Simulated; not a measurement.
# O3CoNd, PBEsol with spin-orbit coupling: a self-consistent calculation at fixed positions

Program: an electronic-structure code (development build), plane waves with its own PAW datasets. The cell is strained, with displaced atoms. It was generated, and needn't be a real material.

## Input

Lengths are in Å, energies in eV and positions fractional. Keys for the starting density, mixing and convergence are left out.

```yaml
crystal:
  lattice:
    - [3.866153, 0.0792, -0.055949]
    - [0.0792, 3.802654, 0.030841]
    - [-0.055949, 0.030841, 3.854071]
  atoms:
    - { symbol: O, position: [0.492828, 0.479649, 0.013149] }
    - { symbol: O, position: [0.987358, 0.511901, 0.485693] }
    - { symbol: O, position: [0.485917, 0.992202, 0.511405] }
    - { symbol: Co, position: [0.491645, 0.506948, 0.495724], spin: 3, spin_axis: [-0.01451, 0.008, 0.99986] }
    - { symbol: Nd, position: [0.991645, 0.003866, 0.996932], spin: -3, spin_axis: [-0.01451, 0.008, 0.99986] }
kpoints:
  mp_grid: { grid: [5, 5, 5], shift: [0.0, 0.0, 0.0] }
magnetization:
  noncollinear: true
  spin_orbit: true
scf:
  occupations: { method: fermi_dirac }
hamiltonian:
  pseudopotentials: { kind: paw_fr }
  xc: pbesol
basis:
  ecutwfc: 420
```

## Result

- Free energy: -14021.4824 eV per cell, -2804.2965 eV per atom (its zero depends on the PAW datasets)
- Energy extrapolated to zero smearing: -14021.3522 eV per cell
- Valence electrons: 49
- k-points at the start of the run: 125
- Spin: spinor wavefunctions
- Total spin moment of the cell: about (1.2, -0.1, -1.4) μB

Electrons near each atom are the smooth valence density's integral over a sphere (radii in Å: O 0.95, Co 1.39, Nd 1.40). The spheres may overlap, only waves up to 11 Å⁻¹ are summed, and the values aren't ionic charges. The spin moments are the program's own, under a smooth weight round each atom that overlaps its neighbours', so an atom can show some of a neighbour's spin and they needn't add up to the total.

| Atom | Electrons | Spin moment (x, y, z), μB |
|---|---|---|
| O 1 | 5.64 | -0.08, 0.01, 0.10 |
| O 2 | 5.64 | -0.08, 0.01, 0.09 |
| O 3 | 5.65 | -0.10, 0.01, 0.13 |
| Co 4 | 17.84 | -0.65, 0.04, 0.78 |
| Nd 5 | 11.37 | 1.81, -0.12, -2.16 |

Long-wave Fourier components of the smooth valence density, as its integral over the cell times exp(-iG·r), in electrons:

| h k l | d, Å | Re | Im |
|---|---|---|---|
| 1 0 0 | 3.862 | -10.4 | -0.56 |
| 0 0 1 | 3.852 | -10.4 | -0.72 |
| 0 1 0 | 3.800 | -10.3 | 0.37 |
| 1 0 -1 | 2.769 | 13.5 | 0.68 |
| 1 1 0 | 2.767 | 13.5 | 0.40 |
| 0 1 1 | 2.729 | 13.4 | -0.26 |
| 1 0 1 | 2.688 | 13.2 | 0.86 |
| 0 1 -1 | 2.683 | 13.2 | -3.13 |
| 1 -1 0 | 2.654 | 13.0 | 0.41 |
| 1 1 -1 | 2.257 | 3.96 | 1.55 |
| 1 1 1 | 2.238 | 4.02 | 0.69 |
| 1 -1 -1 | 2.219 | 3.93 | 0.11 |
| 1 -1 1 | 2.154 | 3.46 | -0.74 |
| 2 0 0 | 1.931 | 20.5 | 2.47 |

This state isn't known to be the ground state. An open f shell has many self-consistent states, and a run often ends in a higher one.
